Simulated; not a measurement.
# Pd3Ca3Cu3, r2SCAN: a self-consistent calculation at fixed positions

Program: an electronic-structure code (development build), plane waves with its own PAW datasets. The cell is a known structure type with other elements put in, then strained and with its atoms displaced. It was generated, and needn't be a real material.

## Input

Lengths are in Å, energies in eV and positions fractional. Keys for the starting density, mixing and convergence are left out.

```yaml
crystal:
  lattice:
    - [6.954261, -0.102689, 0.014291]
    - [-3.566062, 6.167189, -0.035006]
    - [0.007074, -0.015923, 3.389824]
  atoms:
    - { symbol: Pd, position: [0.32182, 0.662678, 0.939673] }
    - { symbol: Pd, position: [0.649562, 0.310776, 0.016255] }
    - { symbol: Ca, position: [0.609277, 0.01827, 0.509659] }
    - { symbol: Ca, position: [0.431146, 0.402802, 0.500797] }
    - { symbol: Ca, position: [0.976406, 0.595708, 0.504326] }
    - { symbol: Cu, position: [0.27055, 0.0095, 0.021625] }
    - { symbol: Cu, position: [0.751546, 0.719427, 0.02228] }
    - { symbol: Cu, position: [0.008768, 0.236024, 0.039777] }
    - { symbol: Pd, position: [0.996209, 0.008916, 0.504673] }
kpoints:
  mp_grid: { grid: [3, 3, 5], shift: [0.5, 0.0, 0.5] }
magnetization:
  spin_polarized: false
scf:
  occupations: { method: gaussian, width: 0.1528 }
  lower_state_search: "off"
hamiltonian:
  pseudopotentials: { kind: paw }
  xc: r2scan
basis:
  ecutwfc: 500
```

## Result

- Free energy: -46316.7197 eV per cell, -5146.3022 eV per atom (its zero depends on the PAW datasets)
- Energy extrapolated to zero smearing: -46316.7034 eV per cell
- Valence electrons: 141
- k-points at the start of the run: 23
- Spin: not polarised

Electrons near each atom are the smooth valence density's integral over a sphere (radii in Å: Pd 1.40, Ca 1.40, Cu 1.40). The spheres may overlap, only waves up to 11 Å⁻¹ are summed, and the values aren't ionic charges.

| Atom | Electrons |
|---|---|
| Pd 1 | 17.42 |
| Pd 2 | 17.76 |
| Ca 3 | 8.81 |
| Ca 4 | 8.83 |
| Ca 5 | 8.79 |
| Cu 6 | 18.74 |
| Cu 7 | 18.69 |
| Cu 8 | 18.83 |
| Pd 9 | 17.71 |

Long-wave Fourier components of the smooth valence density, as its integral over the cell times exp(-iG·r), in electrons:

| h k l | d, Å | Re | Im |
|---|---|---|---|
| 1 -1 0 | 6.121 | 12.5 | -5.18 |
| 0 1 0 | 6.114 | 12.0 | -4.43 |
| 1 0 0 | 5.969 | 9.28 | 1.08 |
| 1 -2 0 | 3.562 | 8.91 | -13.1 |
| 2 -1 0 | 3.476 | 21.8 | 24.8 |
| 1 1 0 | 3.472 | 13.9 | -16.8 |
| 0 0 1 | 3.390 | 38.6 | -3.66 |
| 2 -2 0 | 3.061 | -5.50 | 0.62 |
| 0 2 0 | 3.057 | -6.11 | -14.8 |
| 2 0 0 | 2.984 | -3.18 | 1.46 |
| 0 1 -1 | 2.976 | 1.44 | 2.22 |
| 1 -1 1 | 2.975 | -8.72 | -7.33 |
| 1 -1 -1 | 2.955 | -1.57 | 0.86 |
| 0 1 1 | 2.953 | -11.5 | -4.11 |

This state isn't known to be the ground state.
